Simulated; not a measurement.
# B7Lu4, r2SCAN: a self-consistent calculation at fixed positions

Program: an electronic-structure code (development build), plane waves with its own PAW datasets. The cell is a crystal's, with a point defect. It was generated, and needn't be a real material.

## Input

Lengths are in Å, energies in eV and positions fractional. Keys for the starting density, mixing and convergence are left out.

```yaml
crystal:
  lattice:
    - [1.527398, 2.810316, -3.662354]
    - [-3.067748, 5.752104, 0.093999]
    - [3.131053, 0.098547, 3.770438]
  atoms:
    - { symbol: B, position: [0.409715, 0.124536, 0.891649] }
    - { symbol: B, position: [0.46389, 0.600542, 0.897192] }
    - { symbol: B, position: [0.928279, 0.386724, 0.435651] }
    - { symbol: B, position: [0.935296, 0.874209, 0.454395] }
    - { symbol: B, position: [0.079024, 0.114147, 0.57927] }
    - { symbol: B, position: [0.128701, 0.599807, 0.584681] }
    - { symbol: B, position: [0.568574, 0.355842, 0.056092] }
    - { symbol: Lu, position: [0.025128, 0.991676, 0.99942] }
    - { symbol: Lu, position: [0.014032, 0.494423, 0.022005] }
    - { symbol: Lu, position: [0.490911, 0.250607, 0.501821] }
    - { symbol: Lu, position: [0.514858, 0.789122, 0.497535] }
kpoints:
  mp_grid: { grid: [4, 3, 4], shift: [0.5, 0.0, 0.0] }
magnetization:
  spin_polarized: false
scf:
  occupations: { method: fermi_dirac }
  lower_state_search: "off"
hamiltonian:
  pseudopotentials: { kind: paw }
  xc: r2scan
basis:
  ecutwfc: 500
```

## Result

- Free energy: -60074.4341 eV per cell, -5461.3122 eV per atom (its zero depends on the PAW datasets)
- Energy extrapolated to zero smearing: -60074.3642 eV per cell
- Valence electrons: 121
- k-points at the start of the run: 24
- Spin: not polarised

Electrons near each atom are the smooth valence density's integral over a sphere (radii in Å: B 1.15, Lu 1.40). The spheres may overlap, only waves up to 11 Å⁻¹ are summed, and the values aren't ionic charges.

| Atom | Electrons |
|---|---|
| B 1 | 3.02 |
| B 2 | 3.00 |
| B 3 | 2.96 |
| B 4 | 2.99 |
| B 5 | 3.19 |
| B 6 | 3.16 |
| B 7 | 3.05 |
| Lu 8 | 23.17 |
| Lu 9 | 23.22 |
| Lu 10 | 23.32 |
| Lu 11 | 23.19 |

Long-wave Fourier components of the smooth valence density, as the integral over the cell of the density times exp(-iG·r), in electrons:

| h k l | d, Å | Re | Im |
|---|---|---|---|
| 0 1 0 | 6.022 | 3.26 | -2.61 |
| 0 0 1 | 4.498 | -2.61 | -0.22 |
| 1 0 0 | 4.341 | 1.14 | -5.78 |
| 1 1 0 | 4.112 | -5.78 | 0.80 |
| 0 1 -1 | 3.925 | -5.82 | -3.83 |
| 1 1 -1 | 3.905 | 9.01 | -4.33 |
| 1 0 -1 | 3.737 | 64.0 | -1.54 |
| 0 1 1 | 3.350 | -5.28 | 2.40 |
| 1 -1 0 | 3.129 | -0.83 | -3.00 |
| 0 2 0 | 3.011 | 2.92 | 9.93 |
| 1 2 -1 | 2.952 | 3.20 | 11.1 |
| 1 2 0 | 2.882 | 60.7 | -8.56 |
| 1 -1 -1 | 2.744 | 1.72 | -5.41 |
| 1 0 1 | 2.738 | 59.5 | -7.45 |

This state isn't known to be the ground state.
